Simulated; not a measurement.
# V4N4, a composed functional +U: a self-consistent calculation at fixed positions

Program: an electronic-structure code (development build), plane waves with its own PAW datasets. The cell is strained, with displaced atoms. It was generated, and needn't be a real material.

## Input

Lengths are in Å, energies in eV and positions fractional. Keys for the starting density, mixing and convergence are left out.

```yaml
crystal:
  lattice:
    - [-0.035432, 0.059711, 4.202344]
    - [4.208548, -0.006184, -0.035432]
    - [2.080374, 4.429555, 2.143167]
  atoms:
    - { symbol: V, position: [0.990838, 0.988731, 0.998164], spin: 2.0 }
    - { symbol: V, position: [0.500982, 0.518836, 0.970411], spin: 2.0 }
    - { symbol: V, position: [0.768508, 0.266897, 0.492924], spin: 2.0 }
    - { symbol: V, position: [0.23768, 0.729315, 0.511844], spin: 2.0 }
    - { symbol: "N", position: [0.21362, 0.225134, 0.536652], spin: 0.0 }
    - { symbol: "N", position: [0.765605, 0.799289, 0.454665], spin: 0.0 }
    - { symbol: "N", position: [0.511809, 0.964162, 0.997659], spin: 0.0 }
    - { symbol: "N", position: [0.00046, 0.473699, 0.012273], spin: 0.0 }
kpoints:
  mp_grid: { grid: [5, 5, 4], shift: [0.5, 0.0, 0.0] }
magnetization:
  spin_polarized: true
scf:
  occupations: { method: fermi_dirac, width: 0.0598 }
hamiltonian:
  pseudopotentials: { kind: paw }
  xc: { exchange: { rpw86: 0.56, pbe: 0.44 }, correlation: pbesol }
  hubbard:
    projectors: all-electron-ortho-atomic
    sites: [{ species: V, l: d, u_eff: 3.29 }]
basis:
  ecutwfc: 420
```

## Result

- Free energy: -13260.6661 eV per cell, -1657.5833 eV per atom (its zero depends on the PAW datasets)
- Energy extrapolated to zero smearing: -13260.6614 eV per cell
- Valence electrons: 72
- k-points at the start of the run: 51
- Spin: collinear
- Total spin moment of the cell: about 0.1 μB

Electrons near each atom are the smooth valence density's integral over a sphere (radii in Å: V 1.40, N 1.02). The spheres may overlap, only waves up to 11 Å⁻¹ are summed, and the values aren't ionic charges. The spin moments are the program's own, from other spheres that don't overlap.

| Atom | Electrons | Spin moment, μB |
|---|---|---|
| V 1 | 12.86 | -1.38 |
| V 2 | 12.56 | -1.40 |
| V 3 | 12.65 | 1.38 |
| V 4 | 12.52 | 1.51 |
| N 5 | 5.06 | -0.02 |
| N 6 | 5.06 | 0.00 |
| N 7 | 5.05 | 0.02 |
| N 8 | 5.06 | -0.01 |

Long-wave Fourier components of the smooth valence density, as its integral over the cell times exp(-iG·r), in electrons:

| h k l | d, Å | Re | Im |
|---|---|---|---|
| 0 0 1 | 4.402 | 0.17 | 1.83 |
| 1 0 1 | 3.833 | 0.18 | -1.05 |
| 0 1 0 | 3.800 | -0.42 | 1.93 |
| 0 1 1 | 3.793 | 1.19 | 0.73 |
| 1 0 0 | 3.751 | 3.19 | 0.96 |
| 1 -1 0 | 2.998 | 0.10 | 4.02 |
| 1 1 1 | 2.948 | 0.04 | 1.27 |
| 1 -1 1 | 2.503 | 17.3 | 2.07 |
| 1 1 2 | 2.470 | 16.6 | 1.50 |
| 1 -1 -1 | 2.453 | 17.1 | -0.42 |
| 1 0 2 | 2.438 | -1.80 | -2.46 |
| 1 1 0 | 2.430 | 16.8 | -0.93 |
| 0 1 -1 | 2.410 | 0.17 | 2.75 |
| 0 1 2 | 2.404 | -1.44 | -0.45 |

This state isn't known to be the ground state.
